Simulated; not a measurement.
# S2Si2Fe2, r2SCAN with spin-orbit coupling: a self-consistent calculation at fixed positions

Program: an electronic-structure code (development build), plane waves with its own PAW datasets. The cell is a known structure type with other elements put in, at an estimated volume. It was generated, and needn't be a real material.

## Input

Lengths are in Å, energies in eV and positions fractional. Keys for the starting density, mixing and convergence are left out.

```yaml
crystal:
  lattice:
    - [3.452843, 0.0, 0.0]
    - [0.0, 3.452843, 0.0]
    - [0.0, 0.0, 7.847813]
  atoms:
    - { symbol: S, position: [0.0, 0.5, 0.622] }
    - { symbol: S, position: [0.5, 0.0, 0.378] }
    - { symbol: Si, position: [0.0, 0.0, 0.0] }
    - { symbol: Si, position: [0.5, 0.5, 0.0] }
    - { symbol: Fe, position: [0.0, 0.5, 0.2725], spin: 4, spin_axis: [1.0, 0.0, 0.0] }
    - { symbol: Fe, position: [0.5, 0.0, 0.7275], spin: 4, spin_axis: [1.0, 0.0, 0.0] }
kpoints:
  mp_grid: { grid: [5, 5, 3], shift: [0.5, 0.5, 0.0] }
magnetization:
  noncollinear: true
  spin_orbit: true
scf:
  occupations: { method: fermi_dirac }
hamiltonian:
  pseudopotentials: { kind: paw_fr }
  xc: r2scan
basis:
  ecutwfc: 500
```

## Result

- Free energy: -12057.4658 eV per cell, -2009.5776 eV per atom (its zero depends on the PAW datasets)
- Energy extrapolated to zero smearing: -12057.4232 eV per cell
- Valence electrons: 52
- k-points at the start of the run: 18
- Spin: spinor wavefunctions
- Total spin moment of the cell: about (7.6, 0.0, 0.0) μB

Electrons near each atom are the smooth valence density's integral over a sphere (radii in Å: S 1.32, Si 1.40, Fe 1.40). The spheres may overlap, only waves up to 11 Å⁻¹ are summed, and the values aren't ionic charges. The spin moments are the program's own, under a smooth weight round each atom that overlaps its neighbours', so an atom can show some of a neighbour's spin and they needn't add up to the total.

| Atom | Electrons | Spin moment (x, y, z), μB |
|---|---|---|
| S 1 | 5.31 | 0.24, 0.00, 0.00 |
| S 2 | 5.31 | 0.24, 0.00, 0.00 |
| Si 3 | 3.54 | 0.07, 0.00, 0.00 |
| Si 4 | 3.54 | 0.07, 0.00, 0.00 |
| Fe 5 | 15.17 | 3.27, 0.00, 0.00 |
| Fe 6 | 15.17 | 3.27, 0.00, 0.00 |

Long-wave Fourier components of the smooth valence density, as its integral over the cell times exp(-iG·r), in electrons:

| h k l | d, Å | Re | Im |
|---|---|---|---|
| 0 0 1 | 7.848 | -5.30 | 0.00 |
| 0 0 2 | 3.924 | -20.6 | 0.00 |
| 0 1 1 | 3.160 | 0.00 | 19.1 |
| 0 1 -1 | 3.160 | 0.00 | -19.1 |
| 1 0 1 | 3.160 | 0.00 | -19.1 |
| 1 0 -1 | 3.160 | 0.00 | 19.1 |
| 0 0 3 | 2.616 | 12.5 | 0.00 |
| 0 1 2 | 2.592 | 0.00 | -1.76 |
| 0 1 -2 | 2.592 | 0.00 | 1.76 |
| 1 0 2 | 2.592 | 0.00 | 1.76 |
| 1 0 -2 | 2.592 | 0.00 | -1.76 |
| 1 1 0 | 2.442 | -22.3 | 0.00 |
| 1 -1 0 | 2.442 | -22.3 | 0.00 |
| 1 1 1 | 2.331 | 5.36 | 0.00 |

This state isn't known to be the ground state.
